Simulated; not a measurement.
# F6PtCd, a composed functional: a self-consistent calculation at fixed positions

Program: an electronic-structure code (development build), plane waves with its own PAW datasets. The cell is a known structure type with other elements put in, then strained and with its atoms displaced. It was generated, and needn't be a real material.

## Input

Lengths are in Å, energies in eV and positions fractional. Keys for the starting density, mixing and convergence are left out.

```yaml
crystal:
  lattice:
    - [5.111327, -0.016349, 0.016638]
    - [-2.569822, 4.527854, -0.028295]
    - [0.024944, -3.034611, 4.857242]
  atoms:
    - { symbol: F, position: [0.268942, 0.922577, 0.816626] }
    - { symbol: F, position: [0.835973, 0.103928, 0.736635] }
    - { symbol: F, position: [0.653257, 0.551972, 0.764091] }
    - { symbol: F, position: [0.7454, 0.104423, 0.227766] }
    - { symbol: F, position: [0.119599, 0.878338, 0.215646] }
    - { symbol: F, position: [0.373882, 0.530653, 0.251762] }
    - { symbol: Pt, position: [0.980457, 0.968827, 0.990645] }
    - { symbol: Cd, position: [0.479925, 0.036019, 0.466978] }
kpoints:
  mp_grid: { grid: [3, 3, 2], shift: [0, 0, 0] }
magnetization:
  spin_polarized: false
scf:
  occupations: { method: fermi_dirac }
hamiltonian:
  pseudopotentials: { kind: paw }
  xc:
    exchange: pbe
    correlation: pbe
    exx: { coeff: 0.131, omega: 0.315 }
basis:
  ecutwfc: 420
```

## Result

The hybrid ran on the mesh above. Its free energy and density were then corrected to a 4×5×4 mesh, by adding the change that a PBE run showed between the two meshes.

- Free energy: -25623.4252 eV per cell, -3202.9281 eV per atom (its zero depends on the PAW datasets)
- Valence electrons: 80
- k-points at the start of the run: 10
- Spin: not polarised

Electrons near each atom are the smooth valence density's integral over a sphere (radii in Å: F 0.96, Pt 1.40, Cd 1.40). The spheres may overlap, only waves up to 11 Å⁻¹ are summed, and the values aren't ionic charges.

| Atom | Electrons |
|---|---|
| F 1 | 6.79 |
| F 2 | 6.68 |
| F 3 | 6.93 |
| F 4 | 6.83 |
| F 5 | 6.90 |
| F 6 | 6.70 |
| Pt 7 | 18.08 |
| Cd 8 | 19.22 |

Long-wave Fourier components of the smooth valence density, as the integral over the cell of the density times exp(-iG·r), in electrons:

| h k l | d, Å | Re | Im |
|---|---|---|---|
| 0 0 1 | 4.844 | 2.70 | -3.01 |
| 0 1 -1 | 4.326 | 1.01 | 9.55 |
| 1 -1 0 | 4.253 | -1.08 | -5.12 |
| 1 0 0 | 4.245 | -3.69 | 1.44 |
| 0 1 0 | 3.822 | 34.8 | 1.73 |
| 1 -1 1 | 3.819 | 30.0 | 5.46 |
| 1 0 -1 | 3.785 | 34.6 | -2.06 |
| 0 1 -2 | 2.844 | 17.8 | -7.37 |
| 1 0 1 | 2.813 | 16.0 | 3.16 |
| 1 -1 -1 | 2.803 | 16.1 | -3.53 |
| 1 -2 1 | 2.603 | 4.03 | 2.68 |
| 1 1 -1 | 2.588 | 8.20 | 1.03 |
| 2 -1 0 | 2.556 | 5.72 | 4.40 |
| 1 -1 2 | 2.446 | 2.02 | -10.6 |

This state isn't known to be the ground state.
